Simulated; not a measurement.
# Sc2Pd2Si2, PBE: a self-consistent calculation at fixed positions

Program: an electronic-structure code (development build), plane waves with its own PAW datasets. The cell is a known structure type with other elements put in, at an estimated volume. It was generated, and needn't be a real material.

## Input

Lengths are in Å, energies in eV and positions fractional. Keys for the starting density, mixing and convergence are left out.

```yaml
crystal:
  lattice:
    - [4.161288, 0.0, 0.0]
    - [-2.080644, 3.603782, 0.0]
    - [0.0, 0.0, 6.721092]
  atoms:
    - { symbol: Sc, position: [0.0, 0.0, 0.5] }
    - { symbol: Pd, position: [0.6667, 0.3333, 0.2158] }
    - { symbol: Pd, position: [0.6666, 0.3333, 0.7842] }
    - { symbol: Sc, position: [0.0, 0.0, 0.0] }
    - { symbol: Si, position: [0.3333, 0.6667, 0.297] }
    - { symbol: Si, position: [0.3334, 0.6667, 0.703] }
kpoints:
  mp_grid: { grid: [5, 5, 3], shift: [0.0, 0.0, 0.5] }
magnetization:
  spin_polarized: false
scf:
  occupations: { method: fermi_dirac }
  lower_state_search: "off"
hamiltonian:
  pseudopotentials: { kind: paw }
  xc: pbe
basis:
  ecutwfc: 420
```

## Result

- Free energy: -19494.3790 eV per cell, -3249.0632 eV per atom (its zero depends on the PAW datasets)
- Energy extrapolated to zero smearing: -19494.3155 eV per cell
- Valence electrons: 66
- k-points at the start of the run: 24
- Spin: not polarised

Electrons near each atom are the smooth valence density's integral over a sphere (radii in Å: Sc 1.40, Pd 1.40, Si 1.40). The spheres may overlap, only waves up to 11 Å⁻¹ are summed, and the values aren't ionic charges.

| Atom | Electrons |
|---|---|
| Sc 1 | 9.65 |
| Pd 2 | 17.56 |
| Pd 3 | 17.56 |
| Sc 4 | 9.56 |
| Si 5 | 3.58 |
| Si 6 | 3.58 |

Long-wave Fourier components of the smooth valence density, as the integral over the cell of the density times exp(-iG·r), in electrons:

| h k l | d, Å | Re | Im |
|---|---|---|---|
| 0 0 1 | 6.721 | 5.13 | 0.00 |
| 0 1 0 | 3.604 | -0.35 | -20.0 |
| 1 0 0 | 3.604 | -0.36 | 20.0 |
| 1 -1 0 | 3.604 | -0.36 | -20.0 |
| 0 0 2 | 3.361 | -11.6 | 0.00 |
| 0 1 1 | 3.176 | -2.23 | -5.15 |
| 0 1 -1 | 3.176 | -2.23 | -5.15 |
| 1 0 1 | 3.176 | -2.23 | 5.14 |
| 1 0 -1 | 3.176 | -2.24 | 5.15 |
| 1 -1 1 | 3.176 | -2.23 | -5.14 |
| 1 -1 -1 | 3.176 | -2.24 | -5.15 |
| 0 1 2 | 2.458 | 19.5 | 14.4 |
| 0 1 -2 | 2.458 | 19.5 | 14.4 |
| 1 0 2 | 2.458 | 19.5 | -14.4 |

This state isn't known to be the ground state.
